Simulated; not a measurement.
# Pt4Se2, PBE: a self-consistent calculation at fixed positions

Program: an electronic-structure code (development build), plane waves with its own PAW datasets. The cell is a known structure type with other elements put in, at an estimated volume. It was generated, and needn't be a real material.

## Input

Lengths are in Å, energies in eV and positions fractional. Keys for the starting density, mixing and convergence are left out.

```yaml
crystal:
  lattice:
    - [5.482386, 0.0, 0.0]
    - [0.0, 5.991035, 0.0]
    - [0.0, 0.0, 3.633579]
  atoms:
    - { symbol: Pt, position: [0.25, 0.34489, 0.0] }
    - { symbol: Pt, position: [0.75, 0.65511, 0.0] }
    - { symbol: Pt, position: [0.75, 0.15511, 0.5] }
    - { symbol: Pt, position: [0.25, 0.84489, 0.5] }
    - { symbol: Se, position: [0.0, 0.0, 0.0] }
    - { symbol: Se, position: [0.5, 0.5, 0.5] }
kpoints:
  mp_grid: { grid: [4, 3, 5], shift: [0.0, 0.0, 0.5] }
magnetization:
  spin_polarized: false
scf:
  occupations: { method: fermi_dirac }
  lower_state_search: "off"
hamiltonian:
  pseudopotentials: { kind: paw }
  xc: pbe
basis:
  ecutwfc: 420
```

## Result

- Free energy: -61026.9287 eV per cell, -10171.1548 eV per atom (its zero depends on the PAW datasets)
- Energy extrapolated to zero smearing: -61026.8311 eV per cell
- Valence electrons: 104
- k-points at the start of the run: 18
- Spin: not polarised

Electrons near each atom are the smooth valence density's integral over a sphere (radii in Å: Pt 1.40, Se 1.40). The spheres may overlap, only waves up to 11 Å⁻¹ are summed, and the values aren't ionic charges.

| Atom | Electrons |
|---|---|
| Pt 1 | 16.94 |
| Pt 2 | 16.94 |
| Pt 3 | 16.94 |
| Pt 4 | 16.94 |
| Se 5 | 15.53 |
| Se 6 | 15.53 |

Long-wave Fourier components of the smooth valence density, as its integral over the cell times exp(-iG·r), in electrons:

| h k l | d, Å | Re | Im |
|---|---|---|---|
| 1 1 0 | 4.045 | 25.0 | 0.00 |
| 1 -1 0 | 4.045 | 25.0 | 0.00 |
| 0 1 1 | 3.107 | -3.09 | 0.00 |
| 0 1 -1 | 3.107 | -3.09 | 0.00 |
| 1 0 1 | 3.029 | 21.6 | 0.00 |
| 1 0 -1 | 3.029 | 21.6 | 0.00 |
| 0 2 0 | 2.995 | 5.53 | 0.00 |
| 2 0 0 | 2.741 | -19.4 | 0.00 |
| 1 1 1 | 2.703 | -32.4 | 0.00 |
| 1 1 -1 | 2.703 | -32.4 | 0.00 |
| 1 -1 1 | 2.703 | 32.4 | 0.00 |
| 1 -1 -1 | 2.703 | 32.4 | 0.00 |
| 1 2 0 | 2.629 | 35.2 | 0.00 |
| 1 -2 0 | 2.629 | -35.2 | 0.00 |

This state isn't known to be the ground state.
